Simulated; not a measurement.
# V2F6, PBE: a self-consistent calculation at fixed positions

Program: an electronic-structure code (development build), plane waves with its own PAW datasets. The cell is a slab in vacuum. It was generated, and needn't be a real material.

## Input

Lengths are in Å, energies in eV and positions fractional. Keys for the starting density, mixing and convergence are left out.

```yaml
crystal:
  lattice:
    - [5.085139, 0.0, 0.0]
    - [2.486573, -4.345494, 0.0]
    - [0.0, 0.0, 20.18632132]
  atoms:
    - { symbol: V, position: [0.966966, 0.951831, 0.42107722] }
    - { symbol: V, position: [0.31068, 0.292668, 0.52788639] }
    - { symbol: F, position: [0.396796, 0.953724, 0.57892278] }
    - { symbol: F, position: [0.985392, 0.575155, 0.57587278] }
    - { symbol: F, position: [0.59106, 0.353865, 0.57235265] }
    - { symbol: F, position: [0.25366, 0.617201, 0.46804142] }
    - { symbol: F, position: [0.641418, 0.009122, 0.47067882] }
    - { symbol: F, position: [0.03134, 0.228886, 0.47021661] }
kpoints:
  mp_grid: { grid: [4, 4, 1], shift: [0.5, 0.0, 0.0] }
magnetization:
  spin_polarized: true
scf:
  occupations: { method: cold, width: 0.0492 }
hamiltonian:
  pseudopotentials: { kind: paw }
  xc: pbe
efield:
  axis: 3
  dipole_correction: true
  amplitude: 0.179
basis:
  ecutwfc: 420
```

## Result

- Free energy: -10676.2121 eV per cell, -1334.5265 eV per atom (its zero depends on the PAW datasets)
- Energy extrapolated to zero smearing: -10676.2125 eV per cell
- Valence electrons: 68
- k-points at the start of the run: 8
- Spin: collinear
- Total spin moment of the cell: about 4.0 μB

Electrons near each atom are the smooth valence density's integral over a sphere (radii in Å: V 1.40, F 0.96). The spheres may overlap, only waves up to 11 Å⁻¹ are summed, and the values aren't ionic charges. The spin moments are the program's own, from other spheres that don't overlap.

| Atom | Electrons | Spin moment, μB |
|---|---|---|
| V 1 | 12.75 | 1.84 |
| V 2 | 13.36 | 0.70 |
| F 3 | 6.61 | -0.01 |
| F 4 | 6.62 | -0.01 |
| F 5 | 6.62 | 0.01 |
| F 6 | 6.77 | 0.01 |
| F 7 | 6.77 | 0.01 |
| F 8 | 6.75 | 0.01 |

Long-wave Fourier components of the smooth valence density, as its integral over the cell times exp(-iG·r), in electrons:

| h k l | d, Å | Re | Im |
|---|---|---|---|
| 0 0 1 | 20.186 | -62.9 | 1.89 |
| 0 0 2 | 10.093 | 49.2 | -3.23 |
| 0 0 3 | 6.729 | -30.5 | 3.40 |
| 0 0 4 | 5.047 | 11.5 | -1.95 |
| 1 0 0 | 4.414 | 4.28 | -9.57 |
| 1 1 0 | 4.364 | -2.38 | 13.7 |
| 0 1 0 | 4.346 | 6.10 | -9.23 |
| 1 0 1 | 4.312 | -1.46 | 1.94 |
| 1 0 -1 | 4.312 | -5.51 | 17.0 |
| 1 1 1 | 4.266 | 5.24 | -20.4 |
| 1 1 -1 | 4.266 | 0.46 | -5.49 |
| 0 1 1 | 4.248 | -2.47 | 2.62 |
| 0 1 -1 | 4.248 | -7.86 | 16.1 |
| 1 0 2 | 4.044 | -2.20 | 3.97 |

This state isn't known to be the ground state.
